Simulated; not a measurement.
# ReF6Rb2S, PBE: a self-consistent calculation at fixed positions

Program: an electronic-structure code (development build), plane waves with its own PAW datasets. The cell is a crystal's, with a point defect. It was generated, and needn't be a real material.

## Input

Lengths are in Å, energies in eV and positions fractional. Keys for the starting density, mixing and convergence are left out.

```yaml
crystal:
  lattice:
    - [3.165782, 5.422843, -0.067721]
    - [-3.158616, 5.418706, -0.037587]
    - [-0.023723, -0.047865, 4.936963]
  atoms:
    - { symbol: Re, position: [0.986602, 0.995102, 0.994006] }
    - { symbol: F, position: [0.316515, 0.843756, 0.221104] }
    - { symbol: F, position: [0.844187, 0.312505, 0.214344] }
    - { symbol: F, position: [0.839893, 0.841552, 0.233613] }
    - { symbol: F, position: [0.143265, 0.169495, 0.770394] }
    - { symbol: F, position: [0.156547, 0.685496, 0.78654] }
    - { symbol: F, position: [0.688563, 0.156536, 0.791241] }
    - { symbol: Rb, position: [0.340333, 0.321481, 0.302024] }
    - { symbol: Rb, position: [0.664762, 0.67724, 0.705994] }
    - { symbol: S, position: [0.102635, 0.00965, 0.429417] }
kpoints:
  mp_grid: { grid: [4, 4, 4], shift: [0.5, 0.5, 0.5] }
magnetization:
  spin_polarized: false
scf:
  occupations: { method: fermi_dirac }
  lower_state_search: "off"
hamiltonian:
  pseudopotentials: { kind: paw }
  xc: pbe
basis:
  ecutwfc: 420
```

## Result

- Free energy: -23153.1608 eV per cell, -2315.3161 eV per atom (its zero depends on the PAW datasets)
- Energy extrapolated to zero smearing: -23153.0564 eV per cell
- Valence electrons: 81
- k-points at the start of the run: 32
- Spin: not polarised

Electrons near each atom are the smooth valence density's integral over a sphere (radii in Å: Re 1.40, F 0.96, Rb 1.40, S 1.32). The spheres may overlap, only waves up to 11 Å⁻¹ are summed, and the values aren't ionic charges.

| Atom | Electrons |
|---|---|
| Re 1 | 14.20 |
| F 2 | 6.86 |
| F 3 | 6.74 |
| F 4 | 6.71 |
| F 5 | 6.71 |
| F 6 | 6.72 |
| F 7 | 6.75 |
| Rb 8 | 7.46 |
| Rb 9 | 7.45 |
| S 10 | 6.25 |

Long-wave Fourier components of the smooth valence density, as its integral over the cell times exp(-iG·r), in electrons:

| h k l | d, Å | Re | Im |
|---|---|---|---|
| 1 0 0 | 5.465 | 18.5 | -1.08 |
| 0 1 0 | 5.460 | 19.6 | -0.29 |
| 1 1 0 | 5.420 | 17.2 | -1.52 |
| 0 0 1 | 4.936 | 11.0 | -1.49 |
| 1 0 -1 | 3.696 | 10.7 | 3.40 |
| 1 1 -1 | 3.685 | 12.5 | 3.61 |
| 0 1 -1 | 3.664 | 9.04 | 1.83 |
| 0 1 1 | 3.659 | 9.01 | -1.49 |
| 1 0 1 | 3.631 | 9.61 | 3.01 |
| 1 1 1 | 3.615 | 10.0 | 2.50 |
| 1 -1 0 | 3.162 | 9.11 | -0.10 |
| 2 1 0 | 3.139 | 7.07 | -1.61 |
| 1 2 0 | 3.136 | 7.94 | -0.77 |
| 2 0 0 | 2.733 | -9.88 | -1.09 |

This state isn't known to be the ground state.
